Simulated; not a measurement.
# SrZn4As3, r2SCAN: a self-consistent calculation at fixed positions

Program: an electronic-structure code (development build), plane waves with its own PAW datasets. The cell is a known structure type with other elements put in, at an estimated volume. It was generated, and needn't be a real material.

## Input

Lengths are in Å, energies in eV and positions fractional. Keys for the starting density, mixing and convergence are left out.

```yaml
crystal:
  lattice:
    - [2.145041, 3.715313, 0.0]
    - [-2.145041, 3.715313, 0.0]
    - [0.0, -2.476876, 11.27037]
  atoms:
    - { symbol: Sr, position: [0.5, 0.5, 0.5] }
    - { symbol: Zn, position: [0.09206, 0.09206, 0.27618] }
    - { symbol: Zn, position: [0.90794, 0.90794, 0.72382] }
    - { symbol: Zn, position: [0.3006, 0.3006, 0.9018] }
    - { symbol: Zn, position: [0.6994, 0.6994, 0.0982] }
    - { symbol: As, position: [0.22599, 0.22599, 0.67797] }
    - { symbol: As, position: [0.77401, 0.77401, 0.32203] }
    - { symbol: As, position: [0.0, 0.0, 0.0] }
kpoints:
  mp_grid: { grid: [5, 5, 2], shift: [0.0, 0.0, 0.5] }
magnetization:
  spin_polarized: false
scf:
  occupations: { method: fermi_dirac }
  lower_state_search: "off"
hamiltonian:
  pseudopotentials: { kind: paw }
  xc: r2scan
basis:
  ecutwfc: 500
```

## Result

- Free energy: -31454.9406 eV per cell, -3931.8676 eV per atom (its zero depends on the PAW datasets)
- Energy extrapolated to zero smearing: -31454.9040 eV per cell
- Valence electrons: 103
- k-points at the start of the run: 15
- Spin: not polarised

Electrons near each atom are the smooth valence density's integral over a sphere (radii in Å: Sr 1.40, Zn 1.40, As 1.40). The spheres may overlap, only waves up to 11 Å⁻¹ are summed, and the values aren't ionic charges.

| Atom | Electrons |
|---|---|
| Sr 1 | 8.04 |
| Zn 2 | 11.20 |
| Zn 3 | 11.20 |
| Zn 4 | 11.12 |
| Zn 5 | 11.12 |
| As 6 | 14.25 |
| As 7 | 14.25 |
| As 8 | 14.05 |

Long-wave Fourier components of the smooth valence density, as its integral over the cell times exp(-iG·r), in electrons:

| h k l | d, Å | Re | Im |
|---|---|---|---|
| 0 0 1 | 11.270 | 7.72 | 0.00 |
| 0 0 2 | 5.635 | -8.57 | 0.00 |
| 0 0 3 | 3.757 | 32.0 | 0.00 |
| 0 1 0 | 3.693 | 18.8 | 0.00 |
| 1 0 0 | 3.693 | 18.8 | 0.00 |
| 1 1 -1 | 3.693 | 18.8 | 0.00 |
| 1 1 0 | 3.629 | -12.2 | 0.00 |
| 0 1 -1 | 3.629 | -12.2 | 0.00 |
| 1 0 -1 | 3.629 | -12.2 | 0.00 |
| 0 1 1 | 3.401 | 27.3 | 0.00 |
| 1 0 1 | 3.401 | 27.3 | 0.00 |
| 1 1 -2 | 3.401 | 27.3 | 0.00 |
| 1 1 1 | 3.256 | -14.4 | 0.00 |
| 0 1 -2 | 3.256 | -14.4 | 0.00 |

This state isn't known to be the ground state.
